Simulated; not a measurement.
# Pb, r2SCAN: a self-consistent calculation at fixed positions

Program: an electronic-structure code (development build), plane waves with its own PAW datasets. The cell is a known structure type with other elements put in, then strained and with its atoms displaced. It was generated, and needn't be a real material.

## Input

Lengths are in Å, energies in eV and positions fractional. Keys for the starting density, mixing and convergence are left out.

```yaml
crystal:
  lattice:
    - [-2.557974, 2.415348, 2.562031]
    - [2.559724, -2.480876, 2.62931]
    - [2.650809, 2.573711, -2.627559]
  atoms:
    - { symbol: Pb, position: [0.978277, 0.969667, 0.000733] }
kpoints:
  mp_grid: { grid: [5, 5, 5], shift: [0.5, 0.5, 0.0] }
magnetization:
  spin_polarized: false
scf:
  occupations: { method: fermi_dirac }
  lower_state_search: "off"
hamiltonian:
  pseudopotentials: { kind: paw }
  xc: r2scan
basis:
  ecutwfc: 500
```

## Result

- Free energy: -11919.5057 eV per cell, -11919.5057 eV per atom (its zero depends on the PAW datasets)
- Energy extrapolated to zero smearing: -11919.4862 eV per cell
- Valence electrons: 14
- k-points at the start of the run: 63
- Spin: not polarised

Electrons near each atom are the smooth valence density's integral over a sphere (radii in Å: Pb 1.40). The spheres may overlap, only waves up to 11 Å⁻¹ are summed, and the values aren't ionic charges.

| Atom | Electrons |
|---|---|
| Pb 1 | 11.76 |

Long-wave Fourier components of the smooth valence density, as its integral over the cell times exp(-iG·r), in electrons:

| h k l | d, Å | Re | Im |
|---|---|---|---|
| 0 1 0 | 3.679 | 8.70 | 1.68 |
| 1 0 -1 | 3.674 | 8.76 | 1.24 |
| 0 0 1 | 3.669 | 8.88 | -0.04 |
| 0 1 -1 | 3.643 | 8.63 | 1.71 |
| 1 0 0 | 3.550 | 8.53 | 1.17 |
| 1 -1 0 | 3.538 | 8.55 | -0.46 |
| 1 -1 -1 | 2.604 | 6.36 | -0.32 |
| 1 1 -1 | 2.595 | 6.00 | 2.06 |
| 1 -1 1 | 2.493 | 6.03 | -0.35 |
| 1 0 -2 | 2.144 | 4.83 | 0.71 |
| 1 1 -2 | 2.137 | 4.58 | 1.60 |
| 0 1 1 | 2.127 | 4.74 | 0.89 |
| 0 2 -1 | 2.112 | 4.40 | 1.79 |
| 0 1 -2 | 2.106 | 4.65 | 0.94 |

This state isn't known to be the ground state.
